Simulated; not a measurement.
# AsN, CAM-B3LYP: a self-consistent calculation at fixed positions

Program: an electronic-structure code (development build), plane waves with its own PAW datasets. The cell is a known structure type with other elements put in, then strained and with its atoms displaced. It was generated, and needn't be a real material.

## Input

Lengths are in Å, energies in eV and positions fractional. Keys for the starting density, mixing and convergence are left out.

```yaml
crystal:
  lattice:
    - [0.001838, 2.24968, 2.256629]
    - [2.249451, 0.004368, 2.254099]
    - [2.251672, 2.249371, 0.002147]
  atoms:
    - { symbol: As, position: [0.488632, 0.501234, 0.518823] }
    - { symbol: "N", position: [0.011011, 0.996061, 0.02062] }
kpoints:
  mp_grid: { grid: [4, 4, 4], shift: [0, 0, 0] }
magnetization:
  spin_polarized: false
scf:
  occupations: { method: fermi_dirac, width: 0.0365 }
hamiltonian:
  pseudopotentials: { kind: paw }
  xc: cam_b3lyp
basis:
  ecutwfc: 420
```

## Result

The hybrid ran on the mesh above. Its free energy and density were then corrected to a 7×7×7 mesh, by adding the change that a BLYP run showed between the two meshes.

- Free energy: -5250.1931 eV per cell, -2625.0966 eV per atom (its zero depends on the PAW datasets)
- Valence electrons: 20
- k-points at the start of the run: 36
- Spin: not polarised

Electrons near each atom are the smooth valence density's integral over a sphere (radii in Å: As 1.40, N 1.02). The spheres may overlap, only waves up to 11 Å⁻¹ are summed, and the values aren't ionic charges.

| Atom | Electrons |
|---|---|
| As 1 | 14.02 |
| N 2 | 4.84 |

Long-wave Fourier components of the smooth valence density, as its integral over the cell times exp(-iG·r), in electrons:

| h k l | d, Å | Re | Im |
|---|---|---|---|
| 1 1 1 | 2.602 | -6.04 | -0.01 |
| 1 0 0 | 2.599 | -5.99 | -0.83 |
| 0 0 1 | 2.599 | -5.97 | 0.68 |
| 0 1 0 | 2.595 | -5.98 | 0.14 |
| 1 1 0 | 2.254 | 10.5 | 0.38 |
| 0 1 1 | 2.250 | 10.5 | -1.27 |
| 1 0 1 | 2.247 | 10.5 | -0.90 |
| 2 1 1 | 1.593 | 6.71 | -0.20 |
| 1 0 -1 | 1.593 | 6.65 | 1.11 |
| 1 2 1 | 1.592 | 6.72 | -0.53 |
| 1 1 2 | 1.591 | 6.60 | -1.32 |
| 0 1 -1 | 1.590 | 6.68 | 0.80 |
| 1 -1 0 | 1.589 | 6.70 | 0.32 |
| 2 2 1 | 1.360 | -3.75 | -0.19 |

This state isn't known to be the ground state.
